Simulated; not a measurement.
# Se4TiZr, a composed functional: a self-consistent calculation at fixed positions

Program: an electronic-structure code (development build), plane waves with its own PAW datasets. The cell is strained, with displaced atoms. It was generated, and needn't be a real material.

## Input

Lengths are in Å, energies in eV and positions fractional. Keys for the starting density, mixing and convergence are left out.

```yaml
crystal:
  lattice:
    - [6.153659, -0.032057, 0.0827]
    - [-0.019282, 3.70258, 0.03182]
    - [0.084056, 0.053771, 6.152936]
  atoms:
    - { symbol: Se, position: [0.240813, 0.01768, 0.329139] }
    - { symbol: Se, position: [0.74626, 0.976853, 0.664914] }
    - { symbol: Ti, position: [0.981074, 0.027004, 0.97629], spin: 1.0 }
    - { symbol: Se, position: [0.227513, 0.468316, 0.80589] }
    - { symbol: Se, position: [0.737319, 0.481089, 0.181204] }
    - { symbol: Zr, position: [0.989384, 0.497741, 0.485853] }
kpoints:
  mp_grid: { grid: [2, 3, 2], shift: [0, 0, 0] }
magnetization:
  spin_polarized: true
scf:
  occupations: { method: fermi_dirac, width: 0.0423 }
hamiltonian:
  pseudopotentials: { kind: paw }
  xc:
    exchange: pbe
    correlation: pbe
    exx: [{ coeff: 0.231, omega: 0.558 }, { coeff: 0.083 }]
basis:
  ecutwfc: 420
```

## Result

The hybrid ran on the mesh above. Its free energy and density were then corrected to a 3×5×3 mesh, by adding the change that a PBE run showed between the two meshes.

- Free energy: -28573.6152 eV per cell, -4762.2692 eV per atom (its zero depends on the PAW datasets)
- Valence electrons: 88
- k-points at the start of the run: 8
- Spin: collinear, with every site's spin moment under 0.01 μB

Electrons near each atom are the smooth valence density's integral over a sphere (radii in Å: Se 1.40, Ti 1.40, Zr 1.40). The spheres may overlap, only waves up to 11 Å⁻¹ are summed, and the values aren't ionic charges.

| Atom | Electrons |
|---|---|
| Se 1 | 15.16 |
| Se 2 | 15.23 |
| Ti 3 | 10.79 |
| Se 4 | 15.20 |
| Se 5 | 15.15 |
| Zr 6 | 10.27 |

Long-wave Fourier components of the smooth valence density, as its integral over the cell times exp(-iG·r), in electrons:

| h k l | d, Å | Re | Im |
|---|---|---|---|
| 1 0 0 | 6.152 | 21.3 | 1.98 |
| 0 0 1 | 6.151 | -2.78 | 0.81 |
| 1 0 1 | 4.410 | 1.81 | 3.50 |
| 1 0 -1 | 4.292 | -0.41 | -1.26 |
| 0 1 0 | 3.702 | 1.06 | -5.02 |
| 0 1 1 | 3.197 | -7.53 | -1.56 |
| 1 -1 0 | 3.187 | 4.44 | 1.94 |
| 1 1 0 | 3.157 | -2.78 | -1.51 |
| 0 1 -1 | 3.147 | -4.66 | -3.94 |
| 2 0 0 | 3.076 | -30.5 | -4.10 |
| 0 0 2 | 3.075 | -14.1 | 1.55 |
| 1 1 1 | 2.842 | -23.9 | -5.82 |
| 1 -1 -1 | 2.831 | 48.1 | -0.91 |
| 1 -1 1 | 2.829 | -27.3 | 3.05 |

This state isn't known to be the ground state.
